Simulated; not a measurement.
# NbRe3, a composed functional: a self-consistent calculation at fixed positions

Program: an electronic-structure code (development build), plane waves with its own PAW datasets. The cell is a known structure type with other elements put in, then strained and with its atoms displaced. It was generated, and needn't be a real material.

## Input

Lengths are in Å, energies in eV and positions fractional. Keys for the starting density, mixing and convergence are left out.

```yaml
crystal:
  lattice:
    - [3.675044, 0.013713, 0.050107]
    - [0.013713, 3.893491, 0.066109]
    - [0.050107, 0.066109, 3.696837]
  atoms:
    - { symbol: Nb, position: [0.989157, 0.009293, 0.992718] }
    - { symbol: Re, position: [0.996922, 0.494618, 0.504204] }
    - { symbol: Re, position: [0.490963, 0.970109, 0.49939] }
    - { symbol: Re, position: [0.48918, 0.498984, 0.998128] }
kpoints:
  mp_grid: { grid: [3, 3, 3], shift: [0, 0, 0] }
magnetization:
  spin_polarized: false
scf:
  occupations: { method: fermi_dirac }
hamiltonian:
  pseudopotentials: { kind: paw }
  xc:
    exchange: hjs_pbesol
    correlation: pbesol
    exx: { coeff: 0.304, omega: 0.19 }
basis:
  ecutwfc: 420
```

## Result

The hybrid ran on the mesh above. Its free energy and density were then corrected to a 5×5×5 mesh, by adding the change that a PBEsol run showed between the two meshes.

- Free energy: -36853.7810 eV per cell, -9213.4452 eV per atom (its zero depends on the PAW datasets)
- Valence electrons: 58
- k-points at the start of the run: 14
- Spin: not polarised

Electrons near each atom are the smooth valence density's integral over a sphere (radii in Å: Nb 1.40, Re 1.40). The spheres may overlap, only waves up to 11 Å⁻¹ are summed, and the values aren't ionic charges.

| Atom | Electrons |
|---|---|
| Nb 1 | 12.30 |
| Re 2 | 14.46 |
| Re 3 | 14.45 |
| Re 4 | 14.46 |

Long-wave Fourier components of the smooth valence density, as its integral over the cell times exp(-iG·r), in electrons:

| h k l | d, Å | Re | Im |
|---|---|---|---|
| 0 1 0 | 3.892 | -1.82 | 1.02 |
| 0 0 1 | 3.694 | -1.62 | 0.74 |
| 1 0 0 | 3.674 | -1.58 | -0.48 |
| 0 1 1 | 2.727 | -1.16 | -1.60 |
| 1 1 0 | 2.680 | -1.07 | -1.57 |
| 1 -1 0 | 2.663 | -1.28 | 2.28 |
| 1 0 1 | 2.641 | -1.31 | 0.59 |
| 0 1 -1 | 2.634 | -1.20 | -1.47 |
| 1 0 -1 | 2.571 | -1.24 | -0.21 |
| 1 1 1 | 2.216 | 20.6 | 2.20 |
| 1 -1 -1 | 2.164 | 19.9 | -0.03 |
| 1 -1 1 | 2.156 | 19.6 | 0.23 |
| 1 1 -1 | 2.126 | 19.0 | 1.77 |
| 0 2 0 | 1.946 | 15.8 | 1.52 |

This state isn't known to be the ground state.
